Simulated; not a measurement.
# K2NiO2, HSE06: a self-consistent calculation at fixed positions

Program: an electronic-structure code (development build), plane waves with its own PAW datasets. The cell matches entry 1530497 of the Crystallography Open Database, at 0.986 times its volume per atom.

## Input

Lengths are in Å, energies in eV and positions fractional. Keys for the starting density, mixing and convergence are left out.

```yaml
crystal:
  lattice:
    - [0.0, 3.934752, 0.0]
    - [3.934752, 0.0, 0.0]
    - [1.967376, 1.967376, -6.389891]
  atoms:
    - { symbol: K, position: [0.6574, 0.6574, 0.6852] }
    - { symbol: K, position: [0.3426, 0.3426, 0.3148] }
    - { symbol: Ni, position: [0.0, 0.0, 0.0], spin: 2.0 }
    - { symbol: O, position: [0.8686, 0.8686, 0.2628] }
    - { symbol: O, position: [0.1314, 0.1314, 0.7372] }
kpoints:
  mp_grid: { grid: [3, 3, 2], shift: [0, 0, 0] }
magnetization:
  spin_polarized: true
scf:
  occupations: { method: gaussian, width: 0.0179 }
hamiltonian:
  pseudopotentials: { kind: paw }
  xc: hse06
basis:
  ecutwfc: 420
```

## Result

The hybrid ran on the mesh above. Its free energy and density were then corrected to a 5×5×3 mesh, by adding the change that a PBE run showed between the two meshes.

- Free energy: -10050.9347 eV per cell, -2010.1869 eV per atom (its zero depends on the PAW datasets)
- Valence electrons: 48
- k-points at the start of the run: 8
- Spin: collinear
- Total spin moment of the cell: about 2.0 μB

Electrons near each atom are the smooth valence density's integral over a sphere (radii in Å: K 1.40, Ni 1.38, O 0.95). The spheres may overlap, only waves up to 11 Å⁻¹ are summed, and the values aren't ionic charges. The spin moments are the program's own, from other spheres that don't overlap.

| Atom | Electrons | Spin moment, μB |
|---|---|---|
| K 1 | 7.85 | 0.00 |
| K 2 | 7.85 | 0.00 |
| Ni 3 | 18.70 | 1.41 |
| O 4 | 5.71 | 0.25 |
| O 5 | 5.71 | 0.25 |

Long-wave Fourier components of the smooth valence density, as its integral over the cell times exp(-iG·r), in electrons:

| h k l | d, Å | Re | Im |
|---|---|---|---|
| 0 0 1 | 6.390 | 9.68 | 0.00 |
| 0 1 0 | 3.760 | 15.1 | 0.00 |
| 0 1 1 | 3.760 | 15.1 | 0.00 |
| 1 0 0 | 3.760 | 15.1 | 0.00 |
| 1 0 1 | 3.760 | 15.1 | 0.00 |
| 0 0 2 | 3.195 | -2.99 | 0.00 |
| 0 1 2 | 2.890 | 15.9 | 0.00 |
| 0 1 -1 | 2.890 | 15.9 | 0.00 |
| 1 0 2 | 2.890 | 15.9 | 0.00 |
| 1 0 -1 | 2.890 | 15.9 | 0.00 |
| 1 1 1 | 2.782 | 30.9 | 0.00 |
| 1 -1 0 | 2.782 | 30.9 | 0.00 |
| 1 1 0 | 2.551 | 8.19 | 0.00 |
| 1 1 2 | 2.551 | 8.19 | 0.00 |

This state isn't known to be the ground state.
